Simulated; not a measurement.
# HgBrO6H3, PBE: a self-consistent calculation at fixed positions

Program: an electronic-structure code (development build), plane waves with its own PAW datasets. The cell is a known structure type with other elements put in, at an estimated volume, with no exact symmetry. It was generated, and needn't be a real material.

## Input

Lengths are in Å, energies in eV and positions fractional. Keys for the starting density, mixing and convergence are left out.

```yaml
crystal:
  lattice:
    - [4.658559, 0.0, 0.0]
    - [2.267178, 4.619516, 0.0]
    - [1.273675, 1.90487, 4.930119]
  atoms:
    - { symbol: Hg, position: [0.0, 0.0, 0.0] }
    - { symbol: Br, position: [0.52212, 0.52248, 0.48254] }
    - { symbol: O, position: [0.7799, 0.4264, 0.7348] }
    - { symbol: O, position: [0.5422, 0.89, 0.3179] }
    - { symbol: O, position: [0.5049, 0.1288, 0.6672] }
    - { symbol: H, position: [0.692883, 0.131804, 0.69924] }
    - { symbol: O, position: [0.271, 0.5785, 0.2407] }
    - { symbol: O, position: [0.87, 0.3415, 0.2739] }
    - { symbol: H, position: [0.938767, 0.269294, 0.44834] }
    - { symbol: O, position: [0.1726, 0.6679, 0.7013] }
    - { symbol: H, position: [0.208726, 0.547688, 0.885459] }
kpoints:
  mp_grid: { grid: [4, 4, 4], shift: [0.5, 0.0, 0.0] }
magnetization:
  spin_polarized: false
scf:
  occupations: { method: fermi_dirac }
  lower_state_search: "off"
hamiltonian:
  pseudopotentials: { kind: paw }
  xc: pbe
basis:
  ecutwfc: 420
```

## Result

- Free energy: -20031.6039 eV per cell, -1821.0549 eV per atom (its zero depends on the PAW datasets)
- Energy extrapolated to zero smearing: -20031.5930 eV per cell
- Valence electrons: 66
- k-points at the start of the run: 32
- Spin: not polarised

Electrons near each atom are the smooth valence density's integral over a sphere (radii in Å: Hg 1.40, Br 1.40, O 0.95, H 0.66). The spheres may overlap, only waves up to 11 Å⁻¹ are summed, and the values aren't ionic charges.

| Atom | Electrons |
|---|---|
| Hg 1 | 18.75 |
| Br 2 | 8.38 |
| O 3 | 5.70 |
| O 4 | 5.61 |
| O 5 | 5.83 |
| H 6 | 1.23 |
| O 7 | 5.69 |
| O 8 | 5.85 |
| H 9 | 1.18 |
| O 10 | 5.88 |
| H 11 | 1.13 |

Long-wave Fourier components of the smooth valence density, as its integral over the cell times exp(-iG·r), in electrons:

| h k l | d, Å | Re | Im |
|---|---|---|---|
| 0 0 1 | 4.930 | 3.86 | -0.04 |
| 0 1 0 | 4.309 | 4.32 | -0.48 |
| 1 0 0 | 4.174 | 8.04 | 1.49 |
| 0 1 1 | 4.047 | 18.7 | 0.73 |
| 1 1 0 | 3.832 | 18.7 | -0.11 |
| 1 1 1 | 3.798 | 7.37 | 1.90 |
| 1 0 1 | 3.287 | 17.7 | -1.23 |
| 1 0 -1 | 3.093 | 18.5 | -2.14 |
| 0 1 -1 | 2.785 | 9.62 | 0.47 |
| 1 1 -1 | 2.589 | 16.3 | -0.57 |
| 0 1 2 | 2.577 | 14.6 | 0.72 |
| 1 1 2 | 2.558 | 16.5 | -1.52 |
| 1 2 1 | 2.550 | 4.72 | 1.29 |
| 1 -1 0 | 2.545 | -5.09 | 2.65 |

This state isn't known to be the ground state.
